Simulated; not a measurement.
# Na2Co2F6, r2SCAN: a self-consistent calculation at fixed positions

Program: an electronic-structure code (development build), plane waves with its own PAW datasets. The cell is a known structure type with other elements put in, at an estimated volume. It was generated, and needn't be a real material.

## Input

Lengths are in Å, energies in eV and positions fractional. Keys for the starting density, mixing and convergence are left out.

```yaml
crystal:
  lattice:
    - [3.12198537, 0.0, 0.0]
    - [1.56099269, -5.07872151, 0.0]
    - [0.0, 0.0, -7.42129942]
  atoms:
    - { symbol: Na, position: [0.7457, 0.5086, 0.75] }
    - { symbol: Na, position: [0.2543, 0.4914, 0.25] }
    - { symbol: Co, position: [0.0, 0.0, 0.0] }
    - { symbol: Co, position: [0.0, 0.0, 0.5] }
    - { symbol: F, position: [0.0842, 0.8316, 0.75] }
    - { symbol: F, position: [0.9158, 0.1684, 0.25] }
    - { symbol: F, position: [0.6278, 0.7444, 0.0563] }
    - { symbol: F, position: [0.3722, 0.2556, 0.5563] }
    - { symbol: F, position: [0.3722, 0.2556, 0.9437] }
    - { symbol: F, position: [0.6278, 0.7444, 0.4437] }
kpoints:
  mp_grid: { grid: [6, 4, 3], shift: [0.0, 0.5, 0.5] }
magnetization:
  spin_polarized: false
scf:
  occupations: { method: fermi_dirac }
  lower_state_search: "off"
hamiltonian:
  pseudopotentials: { kind: paw }
  xc: r2scan
basis:
  ecutwfc: 500
```

## Result

- Free energy: -18103.0931 eV per cell, -1810.3093 eV per atom (its zero depends on the PAW datasets)
- Energy extrapolated to zero smearing: -18102.9198 eV per cell
- Valence electrons: 94
- k-points at the start of the run: 24
- Spin: not polarised

Electrons near each atom are the smooth valence density's integral over a sphere (radii in Å: Na 1.40, Co 1.39, F 0.96). The spheres may overlap, only waves up to 11 Å⁻¹ are summed, and the values aren't ionic charges.

| Atom | Electrons |
|---|---|
| Na 1 | 8.32 |
| Na 2 | 8.32 |
| Co 3 | 16.46 |
| Co 4 | 16.46 |
| F 5 | 6.75 |
| F 6 | 6.75 |
| F 7 | 6.72 |
| F 8 | 6.72 |
| F 9 | 6.72 |
| F 10 | 6.72 |

Long-wave Fourier components of the smooth valence density, as its integral over the cell times exp(-iG·r), in electrons:

| h k l | d, Å | Re | Im |
|---|---|---|---|
| 0 1 0 | 5.079 | 19.7 | 0.00 |
| 0 1 1 | 4.191 | -3.07 | 0.00 |
| 0 1 -1 | 4.191 | 3.07 | 0.00 |
| 0 0 2 | 3.711 | 19.0 | 0.00 |
| 0 1 2 | 2.996 | 32.2 | 0.00 |
| 0 1 -2 | 2.996 | 32.2 | 0.00 |
| 1 1 0 | 2.984 | 18.7 | 0.00 |
| 1 0 0 | 2.984 | 18.7 | 0.00 |
| 1 0 1 | 2.769 | -2.34 | 0.00 |
| 1 0 -1 | 2.769 | 2.34 | 0.00 |
| 1 1 1 | 2.769 | 2.34 | 0.00 |
| 1 1 -1 | 2.769 | -2.34 | 0.00 |
| 0 2 0 | 2.539 | 10.2 | 0.00 |
| 0 2 1 | 2.403 | -7.23 | 0.00 |

This state isn't known to be the ground state.
